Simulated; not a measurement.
# P2Lu2Au2, r2SCAN: a self-consistent calculation at fixed positions

Program: an electronic-structure code (development build), plane waves with its own PAW datasets. The cell is a known structure type with other elements put in, at an estimated volume. It was generated, and needn't be a real material.

## Input

Lengths are in Å, energies in eV and positions fractional. Keys for the starting density, mixing and convergence are left out.

```yaml
crystal:
  lattice:
    - [4.381807, 0.0, 0.0]
    - [-2.190904, 3.79476, 0.0]
    - [0.0, 0.0, 7.1208]
  atoms:
    - { symbol: P, position: [0.3333, 0.6667, 0.2886] }
    - { symbol: P, position: [0.6666, 0.3333, 0.7886] }
    - { symbol: Lu, position: [0.0, 0.0, 0.9941] }
    - { symbol: Lu, position: [0.0, 0.0, 0.4941] }
    - { symbol: Au, position: [0.3333, 0.6667, 0.7] }
    - { symbol: Au, position: [0.6666, 0.3333, 0.2] }
kpoints:
  mp_grid: { grid: [5, 5, 3], shift: [0.0, 0.0, 0.5] }
magnetization:
  spin_polarized: false
scf:
  occupations: { method: fermi_dirac }
  lower_state_search: "off"
hamiltonian:
  pseudopotentials: { kind: paw }
  xc: r2scan
basis:
  ecutwfc: 500
```

## Result

- Free energy: -57337.0168 eV per cell, -9556.1695 eV per atom (its zero depends on the PAW datasets)
- Energy extrapolated to zero smearing: -57336.9345 eV per cell
- Valence electrons: 98
- k-points at the start of the run: 24
- Spin: not polarised

Electrons near each atom are the smooth valence density's integral over a sphere (radii in Å: P 1.39, Lu 1.40, Au 1.40). The spheres may overlap, only waves up to 11 Å⁻¹ are summed, and the values aren't ionic charges.

| Atom | Electrons |
|---|---|
| P 1 | 4.56 |
| P 2 | 4.56 |
| Lu 3 | 22.84 |
| Lu 4 | 22.84 |
| Au 5 | 18.04 |
| Au 6 | 18.04 |

Long-wave Fourier components of the smooth valence density, as its integral over the cell times exp(-iG·r), in electrons:

| h k l | d, Å | Re | Im |
|---|---|---|---|
| 0 1 0 | 3.795 | 22.0 | 0.00 |
| 1 0 0 | 3.795 | 22.0 | -0.01 |
| 1 -1 0 | 3.795 | 22.0 | -0.01 |
| 0 0 2 | 3.560 | 11.5 | -10.7 |
| 0 1 1 | 3.349 | -17.4 | -7.82 |
| 0 1 -1 | 3.349 | 17.4 | -7.82 |
| 1 0 1 | 3.349 | 17.4 | 7.82 |
| 1 0 -1 | 3.349 | -17.4 | 7.81 |
| 1 -1 1 | 3.349 | -17.4 | -7.82 |
| 1 -1 -1 | 3.349 | 17.4 | -7.81 |
| 0 1 2 | 2.596 | 40.4 | 7.71 |
| 0 1 -2 | 2.596 | 40.4 | -7.71 |
| 1 0 2 | 2.596 | 40.4 | 7.71 |
| 1 0 -2 | 2.596 | 40.4 | -7.71 |

This state isn't known to be the ground state.
